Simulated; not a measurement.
# VRh2Sn, PBE: a self-consistent calculation at fixed positions

Program: an electronic-structure code (development build), plane waves with its own PAW datasets. The cell matches entry 1522973 of the Crystallography Open Database, at 1.042 times its volume per atom.

## Input

Lengths are in Å, energies in eV and positions fractional. Keys for the starting density, mixing and convergence are left out.

```yaml
crystal:
  lattice:
    - [0.0, 3.138857, 3.138857]
    - [3.138857, 0.0, 3.138857]
    - [3.138857, 3.138857, 0.0]
  atoms:
    - { symbol: V, position: [0.5, 0.5, 0.5] }
    - { symbol: Rh, position: [0.25, 0.25, 0.25] }
    - { symbol: Rh, position: [0.75, 0.75, 0.75] }
    - { symbol: Sn, position: [0.0, 0.0, 0.0] }
kpoints:
  mp_grid: { grid: [5, 5, 5], shift: [0.0, 0.0, 0.0] }
magnetization:
  spin_polarized: false
scf:
  occupations: { method: fermi_dirac }
  lower_state_search: "off"
hamiltonian:
  pseudopotentials: { kind: paw }
  xc: pbe
basis:
  ecutwfc: 420
```

## Result

- Free energy: -21743.5134 eV per cell, -5435.8784 eV per atom (its zero depends on the PAW datasets)
- Energy extrapolated to zero smearing: -21743.3814 eV per cell
- Valence electrons: 61
- k-points at the start of the run: 10
- Spin: not polarised

Electrons near each atom are the smooth valence density's integral over a sphere (radii in Å: V 1.40, Rh 1.40, Sn 1.40). The spheres may overlap, only waves up to 11 Å⁻¹ are summed, and the values aren't ionic charges.

| Atom | Electrons |
|---|---|
| V 1 | 12.13 |
| Rh 2 | 16.40 |
| Rh 3 | 16.40 |
| Sn 4 | 12.53 |

Long-wave Fourier components of the smooth valence density, as the integral over the cell of the density times exp(-iG·r), in electrons:

| h k l | d, Å | Re | Im |
|---|---|---|---|
| 0 0 1 | 3.624 | 0.03 | 0.00 |
| 0 1 0 | 3.624 | 0.03 | 0.00 |
| 1 0 0 | 3.624 | 0.03 | 0.00 |
| 1 1 1 | 3.624 | 0.03 | 0.00 |
| 0 1 1 | 3.139 | -5.25 | 0.00 |
| 1 0 1 | 3.139 | -5.25 | 0.00 |
| 1 1 0 | 3.139 | -5.25 | 0.00 |
| 0 1 -1 | 2.220 | 27.8 | 0.00 |
| 1 0 -1 | 2.220 | 27.8 | 0.00 |
| 1 1 2 | 2.220 | 27.8 | 0.00 |
| 1 2 1 | 2.220 | 27.8 | 0.00 |
| 1 -1 0 | 2.220 | 27.8 | 0.00 |
| 2 1 1 | 2.220 | 27.8 | 0.00 |
| 0 1 2 | 1.893 | -0.46 | 0.00 |

This state isn't known to be the ground state.
